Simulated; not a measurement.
# Nb2P2Te2, r2SCAN: a self-consistent calculation at fixed positions

Program: an electronic-structure code (development build), plane waves with its own PAW datasets. The cell is a known structure type with other elements put in, then strained and with its atoms displaced. It was generated, and needn't be a real material.

## Input

Lengths are in Å, energies in eV and positions fractional. Keys for the starting density, mixing and convergence are left out.

```yaml
crystal:
  lattice:
    - [0.008872, 0.014565, 5.063137]
    - [3.660558, -0.018924, 0.006371]
    - [1.792144, 6.431315, -2.509757]
  atoms:
    - { symbol: Nb, position: [0.614166, 0.815862, 0.239514] }
    - { symbol: Nb, position: [0.377771, 0.17997, 0.751617] }
    - { symbol: P, position: [0.217128, 0.489764, 0.025858] }
    - { symbol: P, position: [0.743101, 0.58441, 0.954982] }
    - { symbol: Te, position: [0.200712, 0.784548, 0.420809] }
    - { symbol: Te, position: [0.794832, 0.220312, 0.584811] }
kpoints:
  mp_grid: { grid: [4, 5, 3], shift: [0.5, 0.0, 0.0] }
magnetization:
  spin_polarized: false
scf:
  occupations: { method: fermi_dirac }
  lower_state_search: "off"
hamiltonian:
  pseudopotentials: { kind: paw }
  xc: r2scan
basis:
  ecutwfc: 500
```

## Result

- Free energy: -24637.0380 eV per cell, -4106.1730 eV per atom (its zero depends on the PAW datasets)
- Energy extrapolated to zero smearing: -24636.9706 eV per cell
- Valence electrons: 68
- k-points at the start of the run: 30
- Spin: not polarised

Electrons near each atom are the smooth valence density's integral over a sphere (radii in Å: Nb 1.40, P 1.39, Te 1.40). The spheres may overlap, only waves up to 11 Å⁻¹ are summed, and the values aren't ionic charges.

| Atom | Electrons |
|---|---|
| Nb 1 | 11.32 |
| Nb 2 | 11.39 |
| P 3 | 4.55 |
| P 4 | 4.65 |
| Te 5 | 14.34 |
| Te 6 | 14.34 |

Long-wave Fourier components of the smooth valence density, as its integral over the cell times exp(-iG·r), in electrons:

| h k l | d, Å | Re | Im |
|---|---|---|---|
| 0 0 1 | 6.448 | -15.7 | 0.92 |
| 1 0 0 | 4.722 | -6.53 | -0.21 |
| 1 0 -1 | 4.704 | -6.25 | 0.35 |
| 0 1 0 | 3.531 | 6.40 | 1.06 |
| 0 1 1 | 3.512 | 16.6 | 1.21 |
| 1 0 1 | 3.286 | -5.70 | 0.44 |
| 1 0 -2 | 3.268 | -1.32 | -0.95 |
| 0 0 2 | 3.224 | -0.56 | -0.72 |
| 1 1 0 | 2.971 | 5.03 | -0.40 |
| 1 -1 -1 | 2.961 | 6.09 | 1.10 |
| 0 1 -1 | 2.801 | -25.2 | 0.86 |
| 0 1 2 | 2.773 | -19.8 | 0.69 |
| 1 1 -1 | 2.704 | -12.7 | 0.04 |
| 1 -1 0 | 2.703 | -10.6 | -0.18 |

This state isn't known to be the ground state.
